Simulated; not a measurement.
# N2Sb2Te4, PBE: a self-consistent calculation at fixed positions

Program: an electronic-structure code (development build), plane waves with its own PAW datasets. The cell is a known structure type with other elements put in, at an estimated volume. It was generated, and needn't be a real material.

## Input

Lengths are in Å, energies in eV and positions fractional. Keys for the starting density, mixing and convergence are left out.

```yaml
crystal:
  lattice:
    - [-4.031369, 4.031369, 3.518374]
    - [4.031369, -4.031369, 3.518374]
    - [4.031369, 4.031369, -3.518374]
  atoms:
    - { symbol: "N", position: [0.25, 0.25, 0.0] }
    - { symbol: "N", position: [0.75, 0.75, 0.0] }
    - { symbol: Sb, position: [0.75, 0.25, 0.5] }
    - { symbol: Sb, position: [0.25, 0.75, 0.5] }
    - { symbol: Te, position: [0.68, 0.18, 0.86] }
    - { symbol: Te, position: [0.18, 0.32, 0.5] }
    - { symbol: Te, position: [0.32, 0.82, 0.14] }
    - { symbol: Te, position: [0.82, 0.68, 0.5] }
kpoints:
  mp_grid: { grid: [4, 4, 3], shift: [0.5, 0.5, 0.0] }
magnetization:
  spin_polarized: false
scf:
  occupations: { method: fermi_dirac }
  lower_state_search: "off"
hamiltonian:
  pseudopotentials: { kind: paw }
  xc: pbe
basis:
  ecutwfc: 420
```

## Result

- Free energy: -41642.9716 eV per cell, -5205.3714 eV per atom (its zero depends on the PAW datasets)
- Energy extrapolated to zero smearing: -41642.8018 eV per cell
- Valence electrons: 104
- k-points at the start of the run: 16
- Spin: not polarised

Electrons near each atom are the smooth valence density's integral over a sphere (radii in Å: N 1.02, Sb 1.40, Te 1.40). The spheres may overlap, only waves up to 11 Å⁻¹ are summed, and the values aren't ionic charges.

| Atom | Electrons |
|---|---|
| N 1 | 4.12 |
| N 2 | 4.12 |
| Sb 3 | 13.22 |
| Sb 4 | 13.22 |
| Te 5 | 14.03 |
| Te 6 | 14.03 |
| Te 7 | 14.03 |
| Te 8 | 14.03 |

Long-wave Fourier components of the smooth valence density, as its integral over the cell times exp(-iG·r), in electrons:

| h k l | d, Å | Re | Im |
|---|---|---|---|
| 0 0 1 | 5.701 | -25.5 | 0.00 |
| 1 -1 0 | 5.701 | -25.5 | 0.00 |
| 1 -1 1 | 4.031 | 0.39 | 0.00 |
| 1 -1 -1 | 4.031 | 0.39 | 0.00 |
| 1 1 -1 | 3.518 | 15.3 | 0.00 |
| 0 1 1 | 3.209 | 27.6 | 0.00 |
| 0 1 -2 | 3.209 | -27.6 | 0.00 |
| 1 0 1 | 3.209 | -27.6 | 0.00 |
| 1 0 -2 | 3.209 | 27.6 | 0.00 |
| 1 -2 0 | 3.209 | -27.6 | 0.00 |
| 1 -2 1 | 3.209 | 27.6 | 0.00 |
| 2 -1 0 | 3.209 | 27.6 | 0.00 |
| 2 -1 -1 | 3.209 | -27.6 | 0.00 |
| 0 2 -1 | 2.994 | 4.35 | 0.00 |

This state isn't known to be the ground state.
